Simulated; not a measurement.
# N2O2CH4, r2SCAN: a self-consistent calculation at fixed positions

Program: an electronic-structure code (development build), plane waves with its own PAW datasets. The system is an isolated atom, molecule or cluster in a periodic box.

## Input

Lengths are in Å, energies in eV and positions fractional. Keys for the starting density, mixing and convergence are left out.

```yaml
crystal:
  lattice:
    - [16.635371, 0.0, 0.0]
    - [0.0, 12.694385, 0.0]
    - [0.0, 0.0, 13.029522]
  atoms:
    - { symbol: "N", position: [0.618315817, 0.498259104, 0.500917618] }
    - { symbol: O, position: [0.543957557, 0.54554779, 0.530978749] }
    - { symbol: O, position: [0.507754651, 0.469758129, 0.566813588] }
    - { symbol: "N", position: [0.453990329, 0.44462269, 0.488322772] }
    - { symbol: C, position: [0.376094582, 0.487740907, 0.492039048] }
    - { symbol: H, position: [0.660710201, 0.55537731, 0.49468284] }
    - { symbol: H, position: [0.61133346, 0.462838719, 0.434694999] }
    - { symbol: H, position: [0.339289799, 0.476305647, 0.433186412] }
    - { symbol: H, position: [0.368839541, 0.554134992, 0.561185329] }
kpoints:
  mp_grid: { grid: [1, 1, 1], shift: [0.0, 0.0, 0.0] }
magnetization:
  spin_polarized: false
scf:
  occupations: { method: fermi_dirac, width: 0.0575 }
  lower_state_search: "off"
hamiltonian:
  pseudopotentials: { kind: paw }
  xc: r2scan
basis:
  ecutwfc: 500
```

## Result

- Free energy: -2212.5950 eV per cell, -245.8439 eV per atom (its zero depends on the PAW datasets)
- Energy extrapolated to zero smearing: -2212.5950 eV per cell
- Valence electrons: 30
- k-points at the start of the run: 1
- Spin: not polarised

Electrons near each atom are the smooth valence density's integral over a sphere (radii in Å: N 1.02, O 0.95, C 1.06, H 0.66). The spheres may overlap, only waves up to 11 Å⁻¹ are summed, and the values aren't ionic charges.

| Atom | Electrons |
|---|---|
| N 1 | 5.53 |
| O 2 | 6.25 |
| O 3 | 6.29 |
| N 4 | 5.23 |
| C 5 | 4.36 |
| H 6 | 0.97 |
| H 7 | 1.04 |
| H 8 | 0.99 |
| H 9 | 0.71 |

Long-wave Fourier components of the smooth valence density, as its integral over the cell times exp(-iG·r), in electrons:

| h k l | d, Å | Re | Im |
|---|---|---|---|
| 1 0 0 | 16.635 | -25.4 | 1.06 |
| 0 0 1 | 13.030 | -28.4 | 2.69 |
| 0 1 0 | 12.694 | -28.4 | -1.31 |
| 1 0 1 | 10.258 | 23.4 | -3.86 |
| 1 0 -1 | 10.258 | 24.5 | 1.72 |
| 1 1 0 | 10.092 | 23.0 | 0.20 |
| 1 -1 0 | 10.092 | 25.0 | -2.35 |
| 0 1 1 | 9.092 | 26.7 | -1.37 |
| 0 1 -1 | 9.092 | 27.1 | 3.76 |
| 2 0 0 | 8.318 | 14.5 | -2.05 |
| 1 1 1 | 7.979 | -21.1 | 2.67 |
| 1 1 -1 | 7.979 | -22.3 | -2.83 |
| 1 -1 1 | 7.979 | -23.3 | 4.84 |
| 1 -1 -1 | 7.979 | -24.1 | -0.34 |

This state isn't known to be the ground state.
